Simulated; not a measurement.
# NiY, ωPBEh: a self-consistent calculation at fixed positions

Program: an electronic-structure code (development build), plane waves with its own PAW datasets. The cell is a known structure type with other elements put in, at an estimated volume. It was generated, and needn't be a real material.

## Input

Lengths are in Å, energies in eV and positions fractional. Keys for the starting density, mixing and convergence are left out.

```yaml
crystal:
  lattice:
    - [0.0, 2.643703, 2.643703]
    - [2.643703, 0.0, 2.643703]
    - [2.643703, 2.643703, 0.0]
  atoms:
    - { symbol: Ni, position: [0.5, 0.5, 0.5], spin: 2.0 }
    - { symbol: "Y", position: [0.0, 0.0, 0.0] }
kpoints:
  mp_grid: { grid: [4, 4, 4], shift: [0, 0, 0] }
magnetization:
  spin_polarized: true
scf:
  occupations: { method: fermi_dirac }
hamiltonian:
  pseudopotentials: { kind: paw }
  xc: wpbeh
basis:
  ecutwfc: 420
```

## Result

The hybrid ran on the mesh above. Its free energy and density were then corrected to a 6×6×6 mesh, by adding the change that a PBE run showed between the two meshes.

- Free energy: -9688.3614 eV per cell, -4844.1807 eV per atom (its zero depends on the PAW datasets)
- Valence electrons: 29
- k-points at the start of the run: 8
- Spin: collinear, with every site's spin moment under 0.01 μB

Electrons near each atom are the smooth valence density's integral over a sphere (radii in Å: Ni 1.38, Y 1.40). The spheres may overlap, only waves up to 11 Å⁻¹ are summed, and the values aren't ionic charges.

| Atom | Electrons |
|---|---|
| Ni 1 | 17.94 |
| Y 2 | 9.09 |

Long-wave Fourier components of the smooth valence density, as its integral over the cell times exp(-iG·r), in electrons:

| h k l | d, Å | Re | Im |
|---|---|---|---|
| 0 0 1 | 3.053 | -8.49 | 0.00 |
| 0 1 0 | 3.053 | -8.49 | 0.00 |
| 1 0 0 | 3.053 | -8.49 | 0.00 |
| 1 1 1 | 3.053 | -8.49 | 0.00 |
| 0 1 1 | 2.644 | 17.3 | 0.00 |
| 1 0 1 | 2.644 | 17.3 | 0.00 |
| 1 1 0 | 2.644 | 17.3 | 0.00 |
| 0 1 -1 | 1.869 | 12.4 | 0.00 |
| 1 0 -1 | 1.869 | 12.4 | 0.00 |
| 1 1 2 | 1.869 | 12.4 | 0.00 |
| 1 2 1 | 1.869 | 12.4 | 0.00 |
| 1 -1 0 | 1.869 | 12.4 | 0.00 |
| 2 1 1 | 1.869 | 12.4 | 0.00 |
| 1 1 -1 | 1.594 | -6.87 | 0.00 |

This state isn't known to be the ground state.
